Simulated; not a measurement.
# HgLuN6Tm3V2, PBE: a self-consistent calculation at fixed positions

Program: an electronic-structure code (development build), plane waves with its own PAW datasets. The cell is a stack of two films. It was generated, and needn't be a real material.

## Input

Lengths are in Å, energies in eV and positions fractional. Keys for the starting density, mixing and convergence are left out.

```yaml
crystal:
  lattice:
    - [3.600224, -0.057094, 0.045415]
    - [-0.057094, 3.755374, -0.011699]
    - [0.174252, -0.044888, 14.379548]
  atoms:
    - { symbol: Hg, position: [0.463247, 0.961279, 0.066504] }
    - { symbol: Lu, position: [0.984539, 0.46495, 0.183218] }
    - { symbol: "N", position: [0.296254, 0.135141, 0.316841] }
    - { symbol: "N", position: [0.776909, 0.652242, 0.306068] }
    - { symbol: "N", position: [0.778189, 0.631162, 0.779385] }
    - { symbol: "N", position: [0.30425, 0.131498, 0.781327] }
    - { symbol: Tm, position: [0.772914, 0.131761, 0.900377] }
    - { symbol: V, position: [0.804851, 0.131691, 0.33782] }
    - { symbol: V, position: [0.308876, 0.654796, 0.760315] }
    - { symbol: "N", position: [0.793893, 0.144319, 0.468133] }
    - { symbol: "N", position: [0.291966, 0.63477, 0.627614] }
    - { symbol: Tm, position: [0.281951, 0.646779, 0.447907] }
    - { symbol: Tm, position: [0.799889, 0.131026, 0.648219] }
kpoints:
  mp_grid: { grid: [5, 5, 2], shift: [0.5, 0.0, 0.0] }
magnetization:
  spin_polarized: false
scf:
  occupations: { method: fermi_dirac }
  lower_state_search: "off"
hamiltonian:
  pseudopotentials: { kind: paw }
  xc: pbe
basis:
  ecutwfc: 420
```

## Result

- Free energy: -75418.9340 eV per cell, -5801.4565 eV per atom (its zero depends on the PAW datasets)
- Energy extrapolated to zero smearing: -75418.3528 eV per cell
- Valence electrons: 170
- k-points at the start of the run: 26
- Spin: not polarised

Electrons near each atom are the smooth valence density's integral over a sphere (radii in Å: Hg 1.40, Lu 1.40, N 1.02, Tm 1.40, V 1.40). The spheres may overlap, only waves up to 11 Å⁻¹ are summed, and the values aren't ionic charges.

| Atom | Electrons |
|---|---|
| Hg 1 | 18.71 |
| Lu 2 | 23.13 |
| N 3 | 4.98 |
| N 4 | 5.01 |
| N 5 | 5.06 |
| N 6 | 4.98 |
| Tm 7 | 20.95 |
| V 8 | 14.07 |
| V 9 | 14.10 |
| N 10 | 4.78 |
| N 11 | 4.76 |
| Tm 12 | 20.86 |
| Tm 13 | 20.85 |

Long-wave Fourier components of the smooth valence density, as its integral over the cell times exp(-iG·r), in electrons:

| h k l | d, Å | Re | Im |
|---|---|---|---|
| 0 0 1 | 14.376 | -4.63 | -1.30 |
| 0 0 2 | 7.188 | -14.2 | 1.29 |
| 0 0 3 | 4.792 | -1.82 | -15.0 |
| 0 1 0 | 3.754 | 9.96 | -11.6 |
| 0 1 -1 | 3.637 | 9.34 | -27.1 |
| 0 1 1 | 3.627 | 17.0 | 8.49 |
| 1 0 0 | 3.598 | 7.99 | 15.5 |
| 0 0 4 | 3.594 | -19.1 | 21.1 |
| 1 0 1 | 3.511 | -13.6 | 0.00 |
| 1 0 -1 | 3.470 | 3.78 | 23.4 |
| 0 1 -2 | 3.335 | 17.1 | 1.59 |
| 0 1 2 | 3.320 | 17.7 | 13.2 |
| 1 0 2 | 3.250 | -23.0 | -13.7 |
| 1 0 -2 | 3.186 | -17.7 | -2.92 |

This state isn't known to be the ground state.
